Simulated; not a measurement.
# Fe2Cl4, PBE: a self-consistent calculation at fixed positions

Program: an electronic-structure code (development build), plane waves with its own PAW datasets. The cell is a known structure type with other elements put in, at an estimated volume. It was generated, and needn't be a real material.

## Input

Lengths are in Å, energies in eV and positions fractional. Keys for the starting density, mixing and convergence are left out.

```yaml
crystal:
  lattice:
    - [5.8809725, 0.0, 0.0]
    - [0.0, 5.8809725, 0.0]
    - [0.0, 0.0, 3.86586714]
  atoms:
    - { symbol: Fe, position: [0.0, 0.0, 0.0], spin: 4.0 }
    - { symbol: Fe, position: [0.5, 0.5, 0.5], spin: -4.0 }
    - { symbol: Cl, position: [0.304, 0.304, 0.0] }
    - { symbol: Cl, position: [0.696, 0.696, 0.0] }
    - { symbol: Cl, position: [0.804, 0.196, 0.5] }
    - { symbol: Cl, position: [0.196, 0.804, 0.5] }
kpoints:
  mp_grid: { grid: [3, 3, 5], shift: [0.5, 0.5, 0.0] }
magnetization:
  spin_polarized: true
scf:
  occupations: { method: fermi_dirac, width: 0.0116 }
hamiltonian:
  pseudopotentials: { kind: paw }
  xc: pbe
basis:
  ecutwfc: 420
```

## Result

- Free energy: -13282.8736 eV per cell, -2213.8123 eV per atom (its zero depends on the PAW datasets)
- Energy extrapolated to zero smearing: -13282.8736 eV per cell
- Valence electrons: 60
- k-points at the start of the run: 12
- Spin: collinear
- Total spin moment of the cell: about 0.0 μB

Electrons near each atom are the smooth valence density's integral over a sphere (radii in Å: Fe 1.40, Cl 1.28). The spheres may overlap, only waves up to 11 Å⁻¹ are summed, and the values aren't ionic charges. The spin moments are the program's own, from other spheres that don't overlap.

| Atom | Electrons | Spin moment, μB |
|---|---|---|
| Fe 1 | 14.98 | 3.43 |
| Fe 2 | 14.98 | -3.43 |
| Cl 3 | 6.22 | -0.02 |
| Cl 4 | 6.22 | -0.02 |
| Cl 5 | 6.22 | 0.02 |
| Cl 6 | 6.22 | 0.02 |

Long-wave Fourier components of the smooth valence density, as the integral over the cell of the density times exp(-iG·r), in electrons:

| h k l | d, Å | Re | Im |
|---|---|---|---|
| 1 1 0 | 4.159 | 28.0 | 0.00 |
| 1 -1 0 | 4.159 | 28.0 | 0.00 |
| 0 1 1 | 3.230 | 18.3 | 0.00 |
| 0 1 -1 | 3.230 | 18.3 | 0.00 |
| 1 0 1 | 3.230 | 18.3 | 0.00 |
| 1 0 -1 | 3.230 | 18.3 | 0.00 |
| 0 2 0 | 2.941 | 11.9 | 0.00 |
| 2 0 0 | 2.941 | 11.9 | 0.00 |
| 1 1 1 | 2.831 | -11.3 | 0.00 |
| 1 1 -1 | 2.831 | -11.3 | 0.00 |
| 1 -1 1 | 2.831 | 11.3 | 0.00 |
| 1 -1 -1 | 2.831 | 11.3 | 0.00 |
| 1 2 0 | 2.630 | 6.84 | 0.00 |
| 1 -2 0 | 2.630 | -6.84 | 0.00 |

This state isn't known to be the ground state.
